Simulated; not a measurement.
# Te2Pr2, PBE +U: a self-consistent calculation at fixed positions

Program: an electronic-structure code (development build), plane waves with its own PAW datasets. The cell matches entry 1541614 of the Crystallography Open Database, at 1.027 times its volume per atom.

## Input

Lengths are in Å, energies in eV and positions fractional. Keys for the starting density, mixing and convergence are left out.

```yaml
crystal:
  lattice:
    - [0.0, 6.37853311, 6.37853311]
    - [3.18926655, 0.0, 3.18926655]
    - [3.18926655, 3.18926655, 0.0]
  atoms:
    - { symbol: Te, position: [0.25, 0.5, 0.5], spin: 0.0 }
    - { symbol: Te, position: [0.75, 0.5, 0.5], spin: 0.0 }
    - { symbol: Pr, position: [0.0, 0.0, 0.0], spin: 2.0 }
    - { symbol: Pr, position: [0.5, 0.0, 0.0], spin: 2.0 }
kpoints:
  mp_grid: { grid: [3, 5, 5], shift: [0.0, 0.5, 0.5] }
magnetization:
  spin_polarized: true
scf:
  occupations: { method: fermi_dirac }
hamiltonian:
  pseudopotentials: { kind: paw }
  xc: pbe
  hubbard:
    projectors: all-electron-ortho-atomic
    sites: [{ species: Pr, l: f, u_eff: 3.87 }]
basis:
  ecutwfc: 420
```

## Result

- Free energy: -27833.8307 eV per cell, -6958.4577 eV per atom (its zero depends on the PAW datasets)
- Energy extrapolated to zero smearing: -27833.7590 eV per cell
- Valence electrons: 58
- k-points at the start of the run: 38 (the crystal's symmetry wasn't imposed)
- Spin: collinear
- Total spin moment of the cell: about 4.8 μB

Electrons near each atom are the smooth valence density's integral over a sphere (radii in Å: Te 1.40, Pr 1.40). The spheres may overlap, only waves up to 11 Å⁻¹ are summed, and the values aren't ionic charges. The spin moments are the program's own, from other spheres that don't overlap.

| Atom | Electrons | Spin moment, μB |
|---|---|---|
| Te 1 | 14.27 | -0.02 |
| Te 2 | 14.27 | -0.02 |
| Pr 3 | 10.43 | 2.27 |
| Pr 4 | 10.43 | 2.27 |

Long-wave Fourier components of the smooth valence density, as its integral over the cell times exp(-iG·r), in electrons:

| h k l | d, Å | Re | Im |
|---|---|---|---|
| 2 0 0 | 3.683 | -7.73 | 0.00 |
| 2 1 1 | 3.683 | -7.73 | 0.00 |
| 0 0 1 | 3.683 | -7.74 | 0.00 |
| 0 1 0 | 3.683 | -7.73 | 0.00 |
| 2 0 1 | 3.189 | 32.0 | 0.00 |
| 2 1 0 | 3.189 | 32.0 | 0.00 |
| 0 1 1 | 3.189 | 32.0 | 0.00 |
| 4 1 1 | 2.255 | 20.8 | 0.00 |
| 2 -1 0 | 2.255 | 20.7 | 0.00 |
| 2 0 -1 | 2.255 | 20.7 | 0.00 |
| 0 1 -1 | 2.255 | 20.7 | 0.00 |
| 2 1 2 | 2.255 | 20.7 | 0.00 |
| 2 2 1 | 2.255 | 20.7 | 0.00 |
| 4 0 1 | 1.923 | -6.75 | 0.00 |

This state isn't known to be the ground state. An open f shell has many self-consistent states, and a run often ends in a higher one.
